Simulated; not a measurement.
# Al4Tb2Ge2Ni, PBE: a self-consistent calculation at fixed positions

Program: an electronic-structure code (development build), plane waves with its own PAW datasets. The cell is disordered. It was generated, and needn't be a real material.

## Input

Lengths are in Å, energies in eV and positions fractional. Keys for the starting density, mixing and convergence are left out.

```yaml
crystal:
  lattice:
    - [5.602199, 2.604387, 1.099664]
    - [-0.303736, 5.138462, 0.415212]
    - [-0.843978, 0.174034, 5.89319]
  atoms:
    - { symbol: Al, position: [0.163929, 0.265366, 0.176258] }
    - { symbol: Al, position: [0.717791, 0.291593, 0.483705] }
    - { symbol: Al, position: [0.471506, 0.5891, 0.782801] }
    - { symbol: Al, position: [0.842454, 0.777157, 0.579672] }
    - { symbol: Tb, position: [0.28128, 0.698181, 0.314908] }
    - { symbol: Tb, position: [0.275337, 0.186179, 0.702572] }
    - { symbol: Ge, position: [0.976963, 0.91115, 0.915785] }
    - { symbol: Ge, position: [0.813822, 0.542874, 0.979628] }
    - { symbol: Ni, position: [0.607287, 0.202455, 0.093554] }
kpoints:
  mp_grid: { grid: [3, 4, 3], shift: [0.5, 0.0, 0.0] }
magnetization:
  spin_polarized: false
scf:
  occupations: { method: fermi_dirac }
  lower_state_search: "off"
hamiltonian:
  pseudopotentials: { kind: paw }
  xc: pbe
basis:
  ecutwfc: 420
```

## Result

- Free energy: -36456.6804 eV per cell, -4050.7423 eV per atom (its zero depends on the PAW datasets)
- Energy extrapolated to zero smearing: -36455.8720 eV per cell
- Valence electrons: 96
- k-points at the start of the run: 19
- Spin: not polarised

Electrons near each atom are the smooth valence density's integral over a sphere (radii in Å: Al 1.40, Tb 1.40, Ge 1.40, Ni 1.38). The spheres may overlap, only waves up to 11 Å⁻¹ are summed, and the values aren't ionic charges.

| Atom | Electrons |
|---|---|
| Al 1 | 2.21 |
| Al 2 | 2.11 |
| Al 3 | 2.34 |
| Al 4 | 2.19 |
| Tb 5 | 17.02 |
| Tb 6 | 16.99 |
| Ge 7 | 13.05 |
| Ge 8 | 13.17 |
| Ni 9 | 17.53 |

Long-wave Fourier components of the smooth valence density, as its integral over the cell times exp(-iG·r), in electrons:

| h k l | d, Å | Re | Im |
|---|---|---|---|
| 0 0 1 | 5.914 | 23.3 | 0.24 |
| 1 0 0 | 5.817 | -1.80 | -6.86 |
| 0 1 0 | 4.763 | 2.73 | -6.21 |
| 1 1 0 | 4.620 | 8.24 | 11.3 |
| 1 0 1 | 4.182 | 8.08 | 38.5 |
| 1 0 -1 | 4.114 | 2.72 | 14.8 |
| 0 1 1 | 3.910 | 11.9 | 3.50 |
| 1 1 1 | 3.857 | 12.6 | -14.9 |
| 0 1 -1 | 3.537 | -8.76 | -14.6 |
| 1 1 -1 | 3.457 | -6.33 | 30.7 |
| 1 -1 0 | 3.156 | -2.88 | -21.9 |
| 2 1 0 | 3.033 | -4.24 | -7.39 |
| 0 0 2 | 2.957 | 1.76 | -0.30 |
| 2 0 0 | 2.909 | -16.0 | 4.31 |

This state isn't known to be the ground state.
